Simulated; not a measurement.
# Rh4Zr4Sb4, PBE +U: a self-consistent calculation at fixed positions

Program: an electronic-structure code (development build), plane waves with its own PAW datasets. The cell is a known structure type with other elements put in, at an estimated volume. It was generated, and needn't be a real material.

## Input

Lengths are in Å, energies in eV and positions fractional. Keys for the starting density, mixing and convergence are left out.

```yaml
crystal:
  lattice:
    - [7.003183, 0.0, 0.0]
    - [0.0, 4.181231, 0.0]
    - [0.0, 0.0, 8.06206]
  atoms:
    - { symbol: Rh, position: [0.14473, 0.25, 0.06331] }
    - { symbol: Rh, position: [0.35527, 0.75, 0.56331] }
    - { symbol: Rh, position: [0.64473, 0.25, 0.43669] }
    - { symbol: Rh, position: [0.85527, 0.75, 0.93669] }
    - { symbol: Zr, position: [0.02709, 0.25, 0.68275] }
    - { symbol: Zr, position: [0.47291, 0.75, 0.18275] }
    - { symbol: Zr, position: [0.52709, 0.25, 0.81725] }
    - { symbol: Zr, position: [0.97291, 0.75, 0.31725] }
    - { symbol: Sb, position: [0.25502, 0.25, 0.3786] }
    - { symbol: Sb, position: [0.24498, 0.75, 0.8786] }
    - { symbol: Sb, position: [0.75502, 0.25, 0.1214] }
    - { symbol: Sb, position: [0.74498, 0.75, 0.6214] }
kpoints:
  mp_grid: { grid: [3, 4, 3], shift: [0.5, 0.0, 0.0] }
magnetization:
  spin_polarized: false
scf:
  occupations: { method: fermi_dirac }
  lower_state_search: "off"
hamiltonian:
  pseudopotentials: { kind: paw }
  xc: pbe
  hubbard:
    projectors: all-electron-ortho-atomic
    sites: [{ species: Zr, l: d, u_eff: 6.72 }]
basis:
  ecutwfc: 420
```

## Result

- Free energy: -68266.3600 eV per cell, -5688.8633 eV per atom (its zero depends on the PAW datasets)
- Energy extrapolated to zero smearing: -68266.3240 eV per cell
- Valence electrons: 176
- k-points at the start of the run: 12
- Spin: not polarised

Electrons near each atom are the smooth valence density's integral over a sphere (radii in Å: Rh 1.40, Zr 1.40, Sb 1.40). The spheres may overlap, only waves up to 11 Å⁻¹ are summed, and the values aren't ionic charges.

| Atom | Electrons |
|---|---|
| Rh 1 | 16.37 |
| Rh 2 | 16.37 |
| Rh 3 | 16.37 |
| Rh 4 | 16.37 |
| Zr 5 | 9.82 |
| Zr 6 | 9.82 |
| Zr 7 | 9.82 |
| Zr 8 | 9.82 |
| Sb 9 | 13.49 |
| Sb 10 | 13.49 |
| Sb 11 | 13.49 |
| Sb 12 | 13.49 |

Eigenvalues of the Hubbard occupation matrices (for one spin):

- Zr 5 4d: 0.14 0.24 0.27 0.35 0.44
- Zr 6 4d: 0.14 0.24 0.27 0.35 0.44
- Zr 7 4d: 0.14 0.24 0.27 0.35 0.44
- Zr 8 4d: 0.14 0.24 0.27 0.35 0.44

Long-wave Fourier components of the smooth valence density, as its integral over the cell times exp(-iG·r), in electrons:

| h k l | d, Å | Re | Im |
|---|---|---|---|
| 1 0 1 | 5.287 | 19.2 | 0.00 |
| 1 0 -1 | 5.287 | 19.2 | 0.00 |
| 0 0 2 | 4.031 | 18.3 | 0.00 |
| 0 1 1 | 3.712 | -22.0 | 0.00 |
| 0 1 -1 | 3.712 | 22.0 | 0.00 |
| 2 0 0 | 3.502 | -25.9 | 0.00 |
| 1 0 2 | 3.494 | 9.22 | 0.00 |
| 1 0 -2 | 3.494 | -9.22 | 0.00 |
| 1 1 1 | 3.280 | -4.29 | 0.00 |
| 1 1 -1 | 3.280 | -4.29 | 0.00 |
| 1 -1 1 | 3.280 | 4.29 | 0.00 |
| 1 -1 -1 | 3.280 | 4.29 | 0.00 |
| 2 0 1 | 3.212 | -7.82 | 0.00 |
| 2 0 -1 | 3.212 | 7.82 | 0.00 |

This state isn't known to be the ground state.
